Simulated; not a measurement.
# Ni8O4F8, PBE +U: a self-consistent calculation at fixed positions

Program: an electronic-structure code (development build), plane waves with its own PAW datasets. The cell is a known structure type with other elements put in, at an estimated volume. It was generated, and needn't be a real material.

## Input

Lengths are in Å, energies in eV and positions fractional. Keys for the starting density, mixing and convergence are left out.

```yaml
crystal:
  lattice:
    - [4.00529758, 3.965653, 0.0]
    - [0.0, -3.965653, 3.08150582]
    - [-4.00529758, 3.965653, 6.16301164]
  atoms:
    - { symbol: Ni, position: [0.0, 0.0, 0.0], spin: 2.0 }
    - { symbol: Ni, position: [0.5, 0.0, 0.5], spin: 2.0 }
    - { symbol: Ni, position: [0.0, 0.0, 0.5], spin: 2.0 }
    - { symbol: Ni, position: [0.5, 0.0, 0.0], spin: 2.0 }
    - { symbol: Ni, position: [0.25, 0.0, 0.25], spin: -2.0 }
    - { symbol: Ni, position: [0.75, 0.0, 0.75], spin: -2.0 }
    - { symbol: Ni, position: [0.0, 0.5, 0.5], spin: -2.0 }
    - { symbol: Ni, position: [0.5, 0.5, 0.0], spin: -2.0 }
    - { symbol: O, position: [0.3125, 0.125, 0.0625] }
    - { symbol: O, position: [0.8125, 0.125, 0.5625] }
    - { symbol: O, position: [0.1875, 0.875, 0.4375] }
    - { symbol: O, position: [0.6875, 0.875, 0.9375] }
    - { symbol: F, position: [0.361, 0.824, 0.713] }
    - { symbol: F, position: [0.861, 0.824, 0.213] }
    - { symbol: F, position: [0.264, 0.426, 0.412] }
    - { symbol: F, position: [0.764, 0.426, 0.912] }
    - { symbol: F, position: [0.139, 0.176, 0.787] }
    - { symbol: F, position: [0.639, 0.176, 0.287] }
    - { symbol: F, position: [0.236, 0.574, 0.088] }
    - { symbol: F, position: [0.736, 0.574, 0.588] }
kpoints:
  mp_grid: { grid: [4, 4, 2], shift: [0.0, 0.5, 0.0] }
magnetization:
  spin_polarized: true
scf:
  occupations: { method: gaussian, width: 0.0258 }
hamiltonian:
  pseudopotentials: { kind: paw }
  xc: pbe
  hubbard:
    projectors: all-electron-ortho-atomic
    sites: [{ species: Ni, l: d, u_eff: 6.07 }]
basis:
  ecutwfc: 420
```

## Result

- Free energy: -55414.4845 eV per cell, -2770.7242 eV per atom (its zero depends on the PAW datasets)
- Energy extrapolated to zero smearing: -55414.4845 eV per cell
- Valence electrons: 224
- k-points at the start of the run: 16
- Spin: collinear

Electrons near each atom are the smooth valence density's integral over a sphere (radii in Å: Ni 1.38, O 0.95, F 0.96). The spheres may overlap, only waves up to 11 Å⁻¹ are summed, and the values aren't ionic charges. The spin moments are the program's own, from other spheres that don't overlap.

| Atom | Electrons | Spin moment, μB |
|---|---|---|
| Ni 1 | 20.13 | 0.08 |
| Ni 2 | 20.13 | 0.08 |
| Ni 3 | 20.13 | 0.08 |
| Ni 4 | 20.13 | 0.08 |
| Ni 5 | 20.13 | -0.08 |
| Ni 6 | 20.13 | -0.08 |
| Ni 7 | 20.13 | -0.08 |
| Ni 8 | 20.13 | -0.08 |
| O 9 | 6.54 | 0.00 |
| O 10 | 6.54 | 0.00 |
| O 11 | 6.54 | 0.00 |
| O 12 | 6.54 | 0.00 |
| F 13 | 6.73 | 0.00 |
| F 14 | 6.73 | 0.00 |
| F 15 | 6.73 | 0.00 |
| F 16 | 6.73 | 0.00 |
| F 17 | 6.73 | 0.00 |
| F 18 | 6.73 | 0.00 |
| F 19 | 6.73 | 0.00 |
| F 20 | 6.73 | 0.00 |

Long-wave Fourier components of the smooth valence density, as its integral over the cell times exp(-iG·r), in electrons:

| h k l | d, Å | Re | Im |
|---|---|---|---|
| 1 0 1 | 4.159 | -64.4 | 0.00 |
| 0 0 2 | 4.159 | 64.4 | 0.00 |
| 0 1 0 | 4.159 | 64.4 | 0.00 |
| 1 -1 -1 | 4.159 | 64.4 | 0.00 |
| 2 -1 0 | 2.818 | 16.4 | 0.00 |
| 0 1 -2 | 2.818 | -16.4 | 0.00 |
| 1 1 1 | 2.442 | 15.0 | 0.00 |
| 1 -1 -3 | 2.442 | -15.0 | 0.00 |
| 1 0 3 | 2.433 | -52.8 | 0.00 |
| 1 -2 -1 | 2.433 | 52.8 | 0.00 |
| 1 0 -3 | 2.341 | -15.4 | 0.00 |
| 1 1 -1 | 2.341 | 15.4 | 0.00 |
| 2 0 0 | 2.341 | 15.4 | 0.00 |
| 2 -1 -2 | 2.341 | 15.4 | 0.00 |

This state isn't known to be the ground state.
